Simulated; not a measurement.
# Ho2Ni10, a composed functional: a self-consistent calculation at fixed positions

Program: an electronic-structure code (development build), plane waves with its own PAW datasets. The cell is strained, with displaced atoms. It was generated, and needn't be a real material.

## Input

Lengths are in Å, energies in eV and positions fractional. Keys for the starting density, mixing and convergence are left out.

```yaml
crystal:
  lattice:
    - [2.379694, 4.127497, -0.065912]
    - [-2.484654, 4.126335, 3.89675]
    - [2.368038, -4.182528, 3.884866]
  atoms:
    - { symbol: Ho, position: [0.969894, 0.982753, 0.973347] }
    - { symbol: Ho, position: [0.983256, 0.561941, 0.505795] }
    - { symbol: Ni, position: [0.294378, 0.654981, 0.301019] }
    - { symbol: Ni, position: [0.287483, 0.158655, 0.831725] }
    - { symbol: Ni, position: [0.566522, 0.858454, 0.120944] }
    - { symbol: Ni, position: [0.654362, 0.407979, 0.657889] }
    - { symbol: Ni, position: [0.6025, 0.436559, 0.000394] }
    - { symbol: Ni, position: [0.513033, 0.982197, 0.504878] }
    - { symbol: Ni, position: [0.533645, 0.265267, 0.302032] }
    - { symbol: Ni, position: [0.544302, 0.730675, 0.77046] }
    - { symbol: Ni, position: [0.048804, 0.513542, 0.978376] }
    - { symbol: Ni, position: [0.059181, 0.971679, 0.521614] }
kpoints:
  mp_grid: { grid: [4, 3, 3], shift: [0.5, 0.5, 0.5] }
magnetization:
  spin_polarized: false
scf:
  occupations: { method: fermi_dirac }
  lower_state_search: "off"
hamiltonian:
  pseudopotentials: { kind: paw }
  xc:
    exchange: { pbe: { weight: 1.0, kappa: 0.573, mu: 0.2285 } }
    correlation: pbesol
basis:
  ecutwfc: 420
```

## Result

- Free energy: -81106.4215 eV per cell, -6758.8685 eV per atom (its zero depends on the PAW datasets)
- Energy extrapolated to zero smearing: -81105.4947 eV per cell
- Valence electrons: 222
- k-points at the start of the run: 18
- Spin: not polarised

Electrons near each atom are the smooth valence density's integral over a sphere (radii in Å: Ho 1.40, Ni 1.38). The spheres may overlap, only waves up to 11 Å⁻¹ are summed, and the values aren't ionic charges.

| Atom | Electrons |
|---|---|
| Ho 1 | 19.23 |
| Ho 2 | 19.17 |
| Ni 3 | 18.26 |
| Ni 4 | 18.10 |
| Ni 5 | 18.05 |
| Ni 6 | 18.68 |
| Ni 7 | 17.97 |
| Ni 8 | 17.93 |
| Ni 9 | 18.01 |
| Ni 10 | 18.79 |
| Ni 11 | 18.29 |
| Ni 12 | 18.10 |

Long-wave Fourier components of the smooth valence density, as its integral over the cell times exp(-iG·r), in electrons:

| h k l | d, Å | Re | Im |
|---|---|---|---|
| 0 1 0 | 5.746 | -5.07 | 12.2 |
| 0 0 1 | 5.640 | 2.43 | 10.5 |
| 0 1 -1 | 4.176 | -15.4 | -3.99 |
| 1 1 -1 | 4.140 | -35.9 | 3.41 |
| 1 0 0 | 4.135 | -27.0 | 1.68 |
| 1 0 -1 | 4.113 | 7.66 | -5.00 |
| 1 1 0 | 4.013 | 3.18 | -5.65 |
| 0 1 1 | 3.889 | 0.03 | -3.47 |
| 1 -1 0 | 2.943 | -5.40 | -19.3 |
| 1 1 -2 | 2.918 | 6.25 | 11.2 |
| 1 2 -1 | 2.910 | 11.8 | 3.49 |
| 1 -1 -1 | 2.881 | 11.9 | -9.03 |
| 1 0 1 | 2.878 | -6.63 | 12.1 |
| 0 2 0 | 2.873 | 36.4 | 8.52 |

This state isn't known to be the ground state.
